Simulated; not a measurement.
# Co8B4, r2SCAN: a self-consistent calculation at fixed positions

Program: an electronic-structure code (development build), plane waves with its own PAW datasets. The cell is a known structure type with other elements put in, at an estimated volume. It was generated, and needn't be a real material.

## Input

Lengths are in Å, energies in eV and positions fractional. Keys for the starting density, mixing and convergence are left out.

```yaml
crystal:
  lattice:
    - [5.184406, 0.0, 0.0]
    - [0.0, 3.806999, 0.0]
    - [0.0, 0.0, 7.116601]
  atoms:
    - { symbol: Co, position: [0.167, 0.25, 0.577] }
    - { symbol: Co, position: [0.333, 0.75, 0.077] }
    - { symbol: Co, position: [0.667, 0.25, 0.923] }
    - { symbol: Co, position: [0.833, 0.75, 0.423] }
    - { symbol: Co, position: [0.026, 0.25, 0.2] }
    - { symbol: Co, position: [0.474, 0.75, 0.7] }
    - { symbol: Co, position: [0.526, 0.25, 0.3] }
    - { symbol: Co, position: [0.974, 0.75, 0.8] }
    - { symbol: B, position: [0.73, 0.25, 0.6] }
    - { symbol: B, position: [0.77, 0.75, 0.1] }
    - { symbol: B, position: [0.23, 0.25, 0.9] }
    - { symbol: B, position: [0.27, 0.75, 0.4] }
kpoints:
  mp_grid: { grid: [4, 5, 3], shift: [0.5, 0.5, 0.0] }
magnetization:
  spin_polarized: false
scf:
  occupations: { method: fermi_dirac, width: 0.0892 }
  lower_state_search: "off"
hamiltonian:
  pseudopotentials: { kind: paw }
  xc: r2scan
basis:
  ecutwfc: 500
```

## Result

- Free energy: -41669.9745 eV per cell, -3472.4979 eV per atom (its zero depends on the PAW datasets)
- Energy extrapolated to zero smearing: -41669.7251 eV per cell
- Valence electrons: 148
- k-points at the start of the run: 12
- Spin: not polarised

Electrons near each atom are the smooth valence density's integral over a sphere (radii in Å: Co 1.39, B 1.15). The spheres may overlap, only waves up to 11 Å⁻¹ are summed, and the values aren't ionic charges.

| Atom | Electrons |
|---|---|
| Co 1 | 16.63 |
| Co 2 | 16.63 |
| Co 3 | 16.63 |
| Co 4 | 16.63 |
| Co 5 | 16.50 |
| Co 6 | 16.50 |
| Co 7 | 16.50 |
| Co 8 | 16.50 |
| B 9 | 2.47 |
| B 10 | 2.47 |
| B 11 | 2.47 |
| B 12 | 2.47 |

Long-wave Fourier components of the smooth valence density, as the integral over the cell of the density times exp(-iG·r), in electrons:

| h k l | d, Å | Re | Im |
|---|---|---|---|
| 1 0 1 | 4.190 | -7.08 | 0.00 |
| 1 0 -1 | 4.190 | -7.08 | 0.00 |
| 0 0 2 | 3.558 | -11.1 | 0.00 |
| 0 1 1 | 3.357 | -22.2 | 0.00 |
| 0 1 -1 | 3.357 | 22.2 | 0.00 |
| 1 0 2 | 2.934 | -35.6 | 0.00 |
| 1 0 -2 | 2.934 | 35.6 | 0.00 |
| 1 1 1 | 2.818 | 31.2 | 0.00 |
| 1 1 -1 | 2.818 | 31.2 | 0.00 |
| 1 -1 1 | 2.818 | -31.2 | 0.00 |
| 1 -1 -1 | 2.818 | -31.2 | 0.00 |
| 2 0 0 | 2.592 | 16.9 | 0.00 |
| 2 0 1 | 2.436 | 4.81 | 0.00 |
| 2 0 -1 | 2.436 | -4.81 | 0.00 |

This state isn't known to be the ground state. Spin polarisation was switched off, and a magnetic state may lie much lower.
